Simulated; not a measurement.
# Mo2Ir2Re, a composed functional: a self-consistent calculation at fixed positions

Program: an electronic-structure code (development build), plane waves with its own PAW datasets. The cell is a known structure type with other elements put in, at an estimated volume. It was generated, and needn't be a real material.

## Input

Lengths are in Å, energies in eV and positions fractional. Keys for the starting density, mixing and convergence are left out.

```yaml
crystal:
  lattice:
    - [0.0, 3.877404, 0.0]
    - [3.877404, 0.0, 0.0]
    - [1.938702, 1.938702, -4.655859]
  atoms:
    - { symbol: Mo, position: [0.375, 0.375, 0.25] }
    - { symbol: Mo, position: [0.625, 0.625, 0.75] }
    - { symbol: Ir, position: [0.75, 0.25, 0.5] }
    - { symbol: Ir, position: [0.25, 0.75, 0.5] }
    - { symbol: Re, position: [0.0, 0.0, 0.0] }
kpoints:
  mp_grid: { grid: [3, 3, 3], shift: [0, 0, 0] }
magnetization:
  spin_polarized: false
scf:
  occupations: { method: gaussian, width: 0.2826 }
hamiltonian:
  pseudopotentials: { kind: paw }
  xc: { preset: r2scan0, exx: 0.256 }
basis:
  ecutwfc: 500
```

## Result

The hybrid ran on the mesh above. Its free energy and density were then corrected to a 5×5×4 mesh, by adding the change that an r2SCAN run showed between the two meshes.

- Free energy: -44688.9081 eV per cell, -8937.7816 eV per atom (its zero depends on the PAW datasets)
- Valence electrons: 77
- k-points at the start of the run: 6
- Spin: not polarised

Electrons near each atom are the smooth valence density's integral over a sphere (radii in Å: Mo 1.40, Ir 1.40, Re 1.40). The spheres may overlap, only waves up to 11 Å⁻¹ are summed, and the values aren't ionic charges.

| Atom | Electrons |
|---|---|
| Mo 1 | 14.19 |
| Mo 2 | 14.19 |
| Ir 3 | 17.23 |
| Ir 4 | 17.23 |
| Re 5 | 13.46 |

Long-wave Fourier components of the smooth valence density, as its integral over the cell times exp(-iG·r), in electrons:

| h k l | d, Å | Re | Im |
|---|---|---|---|
| 0 0 1 | 4.656 | -15.3 | 0.00 |
| 0 1 0 | 3.579 | -3.20 | 0.00 |
| 0 1 1 | 3.579 | -3.20 | 0.00 |
| 1 0 0 | 3.579 | -3.20 | 0.00 |
| 1 0 1 | 3.579 | -3.20 | 0.00 |
| 1 1 1 | 2.742 | 3.31 | 0.00 |
| 1 -1 0 | 2.742 | 3.30 | 0.00 |
| 0 1 2 | 2.423 | 14.6 | 0.00 |
| 0 1 -1 | 2.423 | 14.6 | 0.00 |
| 1 0 2 | 2.423 | 14.6 | 0.00 |
| 1 0 -1 | 2.423 | 14.6 | 0.00 |
| 1 1 0 | 2.362 | 20.9 | 0.00 |
| 1 1 2 | 2.362 | 20.9 | 0.00 |
| 1 -1 1 | 2.362 | 20.9 | 0.00 |

This state isn't known to be the ground state.
